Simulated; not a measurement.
# Cs2Gd2Mn2S6, PBE +U: a self-consistent calculation at fixed positions

Program: an electronic-structure code (development build), plane waves with its own PAW datasets. The cell is a known structure type with other elements put in, at an estimated volume. It was generated, and needn't be a real material.

## Input

Lengths are in Å, energies in eV and positions fractional. Keys for the starting density, mixing and convergence are left out.

```yaml
crystal:
  lattice:
    - [4.138492, 0.0, 0.0]
    - [2.069246, -7.700008, 0.0]
    - [0.0, 0.0, -10.8829]
  atoms:
    - { symbol: Cs, position: [0.73992, 0.52016, 0.75] }
    - { symbol: Cs, position: [0.26008, 0.47984, 0.25] }
    - { symbol: Gd, position: [0.0, 0.0, 0.0] }
    - { symbol: Gd, position: [0.0, 0.0, 0.5] }
    - { symbol: Mn, position: [0.45994, 0.08012, 0.75] }
    - { symbol: Mn, position: [0.54006, 0.91988, 0.25] }
    - { symbol: S, position: [0.38003, 0.23994, 0.94435] }
    - { symbol: S, position: [0.61997, 0.76006, 0.44435] }
    - { symbol: S, position: [0.61997, 0.76006, 0.05565] }
    - { symbol: S, position: [0.38003, 0.23994, 0.55565] }
    - { symbol: S, position: [0.0541, 0.8918, 0.75] }
    - { symbol: S, position: [0.9459, 0.1082, 0.25] }
kpoints:
  mp_grid: { grid: [5, 3, 2], shift: [0.5, 0.0, 0.0] }
magnetization:
  spin_polarized: false
scf:
  occupations: { method: fermi_dirac }
hamiltonian:
  pseudopotentials: { kind: paw }
  xc: pbe
  hubbard:
    projectors: all-electron-ortho-atomic
    sites:
      - { species: Gd, l: f, u: 3.67, j: 0.69 }
      - { species: Mn, l: d, u: 4.68, j: 0.55 }
basis:
  ecutwfc: 420
```

## Result

- Free energy: -43207.8775 eV per cell, -3600.6565 eV per atom (its zero depends on the PAW datasets)
- Energy extrapolated to zero smearing: -43207.7533 eV per cell
- Valence electrons: 120
- k-points at the start of the run: 16
- Spin: not polarised

Electrons near each atom are the smooth valence density's integral over a sphere (radii in Å: Cs 1.40, Gd 1.40, Mn 1.40, S 1.32). The spheres may overlap, only waves up to 11 Å⁻¹ are summed, and the values aren't ionic charges.

| Atom | Electrons |
|---|---|
| Cs 1 | 6.69 |
| Cs 2 | 6.69 |
| Gd 3 | 15.81 |
| Gd 4 | 15.81 |
| Mn 5 | 14.12 |
| Mn 6 | 14.12 |
| S 7 | 5.29 |
| S 8 | 5.29 |
| S 9 | 5.29 |
| S 10 | 5.29 |
| S 11 | 5.33 |
| S 12 | 5.33 |

Eigenvalues of the Hubbard occupation matrices (for one spin):

- Gd 3 4f: 0.00 0.00 0.01 0.84 0.95 0.99 0.99
- Gd 4 4f: 0.00 0.00 0.01 0.84 0.95 0.99 0.99
- Mn 5 3d: 0.12 0.22 0.50 0.97 0.98
- Mn 6 3d: 0.12 0.22 0.50 0.97 0.98

Long-wave Fourier components of the smooth valence density, as its integral over the cell times exp(-iG·r), in electrons:

| h k l | d, Å | Re | Im |
|---|---|---|---|
| 0 1 0 | 7.700 | 52.0 | 0.00 |
| 0 1 1 | 6.286 | 11.9 | 0.00 |
| 0 1 -1 | 6.286 | -11.9 | 0.00 |
| 0 0 2 | 5.441 | -3.71 | 0.00 |
| 0 1 2 | 4.444 | 10.1 | 0.00 |
| 0 1 -2 | 4.444 | 10.1 | 0.00 |
| 1 0 0 | 3.997 | -2.00 | 0.00 |
| 1 1 0 | 3.997 | -2.00 | 0.00 |
| 0 2 0 | 3.850 | 33.1 | 0.00 |
| 1 0 1 | 3.752 | 2.98 | 0.00 |
| 1 0 -1 | 3.752 | -2.98 | 0.00 |
| 1 1 1 | 3.752 | -2.98 | 0.00 |
| 1 1 -1 | 3.752 | 2.98 | 0.00 |
| 0 2 1 | 3.630 | 15.1 | 0.00 |

This state isn't known to be the ground state.
